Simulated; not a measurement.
# Fe14Mo12, a composed functional: a self-consistent calculation at fixed positions

Program: an electronic-structure code (development build), plane waves with its own PAW datasets. The cell is disordered. It was generated, and needn't be a real material.

## Input

Lengths are in Å, energies in eV and positions fractional. Keys for the starting density, mixing and convergence are left out.

```yaml
crystal:
  lattice:
    - [8.102734, 0.448815, -0.568303]
    - [-0.878111, 6.758559, -0.709423]
    - [-0.963258, 0.591504, 6.705086]
  atoms:
    - { symbol: Fe, position: [0.190456, 0.765872, 0.965205] }
    - { symbol: Fe, position: [0.713194, 0.275444, 0.342085] }
    - { symbol: Fe, position: [0.033353, 0.915764, 0.324475] }
    - { symbol: Fe, position: [0.449578, 0.624195, 0.973884] }
    - { symbol: Fe, position: [0.402023, 0.923122, 0.824299] }
    - { symbol: Fe, position: [0.167615, 0.080674, 0.839433] }
    - { symbol: Fe, position: [0.92203, 0.509881, 0.487872] }
    - { symbol: Fe, position: [0.698298, 0.698335, 0.403155] }
    - { symbol: Fe, position: [0.885928, 0.376906, 0.791727] }
    - { symbol: Fe, position: [0.232194, 0.349069, 0.509604] }
    - { symbol: Fe, position: [0.513946, 0.120341, 0.093083] }
    - { symbol: Fe, position: [0.4489, 0.827827, 0.241895] }
    - { symbol: Mo, position: [0.161544, 0.41037, 0.009189] }
    - { symbol: Mo, position: [0.360399, 0.040822, 0.480144] }
    - { symbol: Mo, position: [0.950811, 0.612147, 0.139616] }
    - { symbol: Mo, position: [0.67879, 0.40663, 0.005388] }
    - { symbol: Fe, position: [0.71743, 0.89571, 0.138812] }
    - { symbol: Fe, position: [0.381376, 0.315595, 0.83783] }
    - { symbol: Mo, position: [0.941932, 0.809748, 0.698248] }
    - { symbol: Mo, position: [0.914056, 0.065775, 0.969045] }
    - { symbol: Mo, position: [0.590056, 0.341102, 0.630053] }
    - { symbol: Mo, position: [0.510051, 0.689225, 0.633124] }
    - { symbol: Mo, position: [0.682881, 0.00444, 0.582352] }
    - { symbol: Mo, position: [0.426065, 0.385773, 0.276003] }
    - { symbol: Mo, position: [0.969912, 0.165726, 0.542349] }
    - { symbol: Mo, position: [0.192301, 0.694752, 0.564581] }
kpoints:
  mp_grid: { grid: [3, 3, 3], shift: [0.0, 0.5, 0.0] }
magnetization:
  spin_polarized: false
scf:
  occupations: { method: fermi_dirac, width: 0.0268 }
  lower_state_search: "off"
hamiltonian:
  pseudopotentials: { kind: paw }
  xc: { exchange: r2scan, correlation: pbe }
basis:
  ecutwfc: 500
```

## Result

- Free energy: -122366.6754 eV per cell, -4706.4106 eV per atom (its zero depends on the PAW datasets)
- Energy extrapolated to zero smearing: -122366.6328 eV per cell
- Valence electrons: 392
- k-points at the start of the run: 14
- Spin: not polarised

Electrons near each atom are the smooth valence density's integral over a sphere (radii in Å: Fe 1.40, Mo 1.40). The spheres may overlap, only waves up to 11 Å⁻¹ are summed, and the values aren't ionic charges.

| Atom | Electrons |
|---|---|
| Fe 1 | 16.18 |
| Fe 2 | 16.46 |
| Fe 3 | 16.00 |
| Fe 4 | 16.36 |
| Fe 5 | 16.45 |
| Fe 6 | 16.40 |
| Fe 7 | 16.43 |
| Fe 8 | 16.27 |
| Fe 9 | 16.38 |
| Fe 10 | 16.12 |
| Fe 11 | 16.38 |
| Fe 12 | 16.10 |
| Mo 13 | 12.90 |
| Mo 14 | 12.89 |
| Mo 15 | 12.74 |
| Mo 16 | 13.02 |
| Fe 17 | 15.92 |
| Fe 18 | 16.48 |
| Mo 19 | 13.01 |
| Mo 20 | 12.76 |
| Mo 21 | 13.27 |
| Mo 22 | 13.06 |
| Mo 23 | 13.13 |
| Mo 24 | 12.96 |
| Mo 25 | 13.08 |
| Mo 26 | 12.91 |

Long-wave Fourier components of the smooth valence density, as its integral over the cell times exp(-iG·r), in electrons:

| h k l | d, Å | Re | Im |
|---|---|---|---|
| 1 0 0 | 7.944 | -19.5 | -1.81 |
| 0 1 0 | 6.837 | 3.78 | 0.27 |
| 0 0 1 | 6.654 | -2.64 | 11.6 |
| 1 0 -1 | 5.712 | -45.4 | -32.7 |
| 1 -1 0 | 5.363 | -9.11 | -9.36 |
| 1 1 0 | 5.018 | 3.65 | -2.94 |
| 0 1 -1 | 4.797 | -12.0 | 6.69 |
| 0 1 1 | 4.740 | 25.1 | 0.87 |
| 1 0 1 | 4.652 | 14.7 | -6.92 |
| 1 -1 -1 | 4.468 | -6.85 | 2.44 |
| 1 1 -1 | 4.304 | -6.04 | -6.70 |
| 2 0 0 | 3.972 | 19.9 | 16.7 |
| 1 -1 1 | 3.934 | -6.37 | 3.90 |
| 2 0 -1 | 3.768 | 28.6 | 7.38 |

This state isn't known to be the ground state.
